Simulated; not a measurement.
# FeAlF5, PBE with spin-orbit coupling: a self-consistent calculation at fixed positions

Program: an electronic-structure code (development build), plane waves with its own PAW datasets. The cell is strained, with displaced atoms. It was generated, and needn't be a real material.

## Input

Lengths are in Å, energies in eV and positions fractional. Keys for the starting density, mixing and convergence are left out.

```yaml
crystal:
  lattice:
    - [-0.117843, -0.018147, 3.655385]
    - [3.753438, -3.218204, 1.720469]
    - [3.735904, 3.056073, -1.966559]
  atoms:
    - { symbol: Fe, position: [0.026458, 0.982675, 0.992275], spin: 4, spin_axis: [-0.03222, -0.00496, 0.99947] }
    - { symbol: Al, position: [0.998003, 0.495489, 0.514212] }
    - { symbol: F, position: [0.020324, 0.73973, 0.755831] }
    - { symbol: F, position: [0.010336, 0.260004, 0.293346] }
    - { symbol: F, position: [0.484047, 0.495598, 0.510973] }
    - { symbol: F, position: [0.733294, 0.76032, 0.238909] }
    - { symbol: F, position: [0.313515, 0.209634, 0.791506] }
kpoints:
  mp_grid: { grid: [6, 4, 4], shift: [0.5, 0.5, 0.0] }
magnetization:
  noncollinear: true
  spin_orbit: true
scf:
  occupations: { method: fermi_dirac, width: 0.0154 }
hamiltonian:
  pseudopotentials: { kind: paw_fr }
  xc: pbe
basis:
  ecutwfc: 420
```

## Result

- Free energy: -9065.1020 eV per cell, -1295.0146 eV per atom (its zero depends on the PAW datasets)
- Energy extrapolated to zero smearing: -9065.1020 eV per cell
- Valence electrons: 54
- k-points at the start of the run: 96
- Spin: spinor wavefunctions
- Total spin moment of the cell: about (-4.0, 0.2, 0.3) μB

Electrons near each atom are the smooth valence density's integral over a sphere (radii in Å: Fe 1.40, Al 1.40, F 0.96). The spheres may overlap, only waves up to 11 Å⁻¹ are summed, and the values aren't ionic charges. The spin moments are the program's own, under a smooth weight round each atom that overlaps its neighbours', so an atom can show some of a neighbour's spin and they needn't add up to the total.

| Atom | Electrons | Spin moment (x, y, z), μB |
|---|---|---|
| Fe 1 | 15.25 | -3.46, 0.15, 0.26 |
| Al 2 | 5.38 | -0.03, 0.00, 0.00 |
| F 3 | 6.81 | -0.39, 0.02, 0.03 |
| F 4 | 6.79 | -0.11, 0.01, 0.01 |
| F 5 | 6.83 | -0.01, 0.00, 0.00 |
| F 6 | 6.80 | -0.11, 0.01, 0.01 |
| F 7 | 6.77 | -0.14, 0.01, 0.01 |

Long-wave Fourier components of the smooth valence density, as its integral over the cell times exp(-iG·r), in electrons:

| h k l | d, Å | Re | Im |
|---|---|---|---|
| 0 1 0 | 4.902 | 6.86 | 1.40 |
| 0 0 1 | 4.695 | 6.30 | 1.16 |
| 0 1 1 | 3.736 | 19.4 | 3.52 |
| 1 0 -1 | 3.367 | 3.46 | -1.08 |
| 1 1 0 | 3.198 | 5.09 | 0.65 |
| 1 1 -1 | 3.168 | 16.8 | -1.66 |
| 1 0 0 | 3.135 | 14.6 | -3.13 |
| 0 1 -1 | 3.126 | 18.1 | 0.99 |
| 1 -1 -1 | 2.500 | -7.05 | -4.19 |
| 1 0 -2 | 2.459 | -4.78 | -5.84 |
| 0 2 0 | 2.451 | -3.94 | 0.72 |
| 1 2 0 | 2.376 | -4.73 | 0.66 |
| 0 2 1 | 2.349 | 8.38 | 2.46 |
| 0 0 2 | 2.347 | -2.98 | 4.78 |

This state isn't known to be the ground state.
